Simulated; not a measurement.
# Pd4Tl4, a composed functional: a self-consistent calculation at fixed positions

Program: an electronic-structure code (development build), plane waves with its own PAW datasets. The cell is disordered. It was generated, and needn't be a real material.

## Input

Lengths are in Å, energies in eV and positions fractional. Keys for the starting density, mixing and convergence are left out.

```yaml
crystal:
  lattice:
    - [6.557247, -0.415646, -2.126755]
    - [0.431444, 4.732653, -0.212992]
    - [-0.741034, -0.556602, 5.801755]
  atoms:
    - { symbol: Pd, position: [0.596617, 0.188794, 0.005311] }
    - { symbol: Pd, position: [0.797528, 0.560744, 0.843965] }
    - { symbol: Pd, position: [0.389086, 0.124043, 0.491266] }
    - { symbol: Pd, position: [0.077505, 0.698692, 0.353006] }
    - { symbol: Tl, position: [0.172531, 0.397746, 0.757371] }
    - { symbol: Tl, position: [0.797776, 0.052912, 0.496904] }
    - { symbol: Tl, position: [0.143585, 0.941107, 0.985342] }
    - { symbol: Tl, position: [0.502875, 0.58962, 0.338496] }
kpoints:
  mp_grid: { grid: [3, 4, 4], shift: [0.0, 0.0, 0.5] }
magnetization:
  spin_polarized: false
scf:
  occupations: { method: gaussian, width: 0.2446 }
  lower_state_search: "off"
hamiltonian:
  pseudopotentials: { kind: paw }
  xc: { exchange: pbe, correlation: vwn5 }
basis:
  ecutwfc: 420
```

## Result

- Free energy: -74261.9099 eV per cell, -9282.7387 eV per atom (its zero depends on the PAW datasets)
- Energy extrapolated to zero smearing: -74261.8554 eV per cell
- Valence electrons: 124
- k-points at the start of the run: 24
- Spin: not polarised

Electrons near each atom are the smooth valence density's integral over a sphere (radii in Å: Pd 1.40, Tl 1.40). The spheres may overlap, only waves up to 11 Å⁻¹ are summed, and the values aren't ionic charges.

| Atom | Electrons |
|---|---|
| Pd 1 | 17.20 |
| Pd 2 | 17.22 |
| Pd 3 | 17.36 |
| Pd 4 | 17.23 |
| Tl 5 | 11.51 |
| Tl 6 | 11.46 |
| Tl 7 | 11.48 |
| Tl 8 | 11.45 |

Long-wave Fourier components of the smooth valence density, as its integral over the cell times exp(-iG·r), in electrons:

| h k l | d, Å | Re | Im |
|---|---|---|---|
| 1 0 0 | 6.271 | -2.45 | -0.87 |
| 0 0 1 | 5.279 | -5.71 | 1.42 |
| 1 0 -1 | 5.263 | 10.5 | 5.04 |
| 0 1 0 | 4.702 | -0.12 | -4.92 |
| 1 -1 0 | 3.808 | -10.6 | -30.9 |
| 0 1 -1 | 3.799 | -19.5 | 3.07 |
| 1 1 -1 | 3.747 | -4.37 | 11.0 |
| 1 1 0 | 3.717 | -5.08 | 18.6 |
| 1 0 1 | 3.400 | -6.06 | 17.7 |
| 2 0 -1 | 3.387 | -0.47 | -0.44 |
| 1 -1 -1 | 3.307 | -3.36 | -17.1 |
| 0 1 1 | 3.280 | 7.02 | -11.8 |
| 2 0 0 | 3.136 | -1.25 | -11.8 |
| 1 -1 1 | 2.909 | -4.35 | -6.98 |

This state isn't known to be the ground state.
